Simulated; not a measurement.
# H2Os2Sr, r2SCAN: a self-consistent calculation at fixed positions

Program: an electronic-structure code (development build), plane waves with its own PAW datasets. The cell is a known structure type with other elements put in, at an estimated volume. It was generated, and needn't be a real material.

## Input

Lengths are in Å, energies in eV and positions fractional. Keys for the starting density, mixing and convergence are left out.

```yaml
crystal:
  lattice:
    - [2.22973, 3.862002, 0.0]
    - [-2.22973, 3.862002, 0.0]
    - [0.0, 0.0, 4.652708]
  atoms:
    - { symbol: H, position: [0.3333, 0.3334, 0.0976] }
    - { symbol: H, position: [0.6667, 0.6666, 0.9024] }
    - { symbol: Os, position: [0.3333, 0.3334, 0.4589] }
    - { symbol: Os, position: [0.6667, 0.6666, 0.5411] }
    - { symbol: Sr, position: [0.0, 0.0, 0.0] }
kpoints:
  mp_grid: { grid: [5, 5, 4], shift: [0.0, 0.0, 0.0] }
magnetization:
  spin_polarized: false
scf:
  occupations: { method: tetrahedron }
  lower_state_search: "off"
hamiltonian:
  pseudopotentials: { kind: paw }
  xc: r2scan
basis:
  ecutwfc: 500
```

## Result

- Free energy: -26381.3656 eV per cell, -5276.2731 eV per atom (its zero depends on the PAW datasets)
- Valence electrons: 44
- k-points at the start of the run: 33
- Spin: not polarised

Electrons near each atom are the smooth valence density's integral over a sphere (radii in Å: H 0.66, Os 1.40, Sr 1.40). The spheres may overlap, only waves up to 11 Å⁻¹ are summed, and the values aren't ionic charges.

| Atom | Electrons |
|---|---|
| H 1 | 0.70 |
| H 2 | 0.70 |
| Os 3 | 14.82 |
| Os 4 | 14.82 |
| Sr 5 | 8.04 |

Long-wave Fourier components of the smooth valence density, as its integral over the cell times exp(-iG·r), in electrons:

| h k l | d, Å | Re | Im |
|---|---|---|---|
| 0 0 1 | 4.653 | -16.0 | 0.00 |
| 0 1 0 | 3.862 | -5.96 | 0.00 |
| 1 0 0 | 3.862 | -5.94 | 0.00 |
| 1 1 0 | 3.862 | -5.94 | 0.00 |
| 0 1 1 | 2.972 | 7.91 | 0.00 |
| 0 1 -1 | 2.972 | 17.4 | 0.00 |
| 1 0 1 | 2.972 | 7.90 | 0.00 |
| 1 0 -1 | 2.972 | 17.4 | 0.00 |
| 1 1 1 | 2.972 | 17.4 | 0.00 |
| 1 1 -1 | 2.972 | 7.90 | 0.00 |
| 0 0 2 | 2.326 | 15.0 | 0.00 |
| 1 2 0 | 2.230 | 16.1 | 0.00 |
| 1 -1 0 | 2.230 | 16.1 | 0.00 |
| 2 1 0 | 2.230 | 16.1 | 0.00 |

This state isn't known to be the ground state.
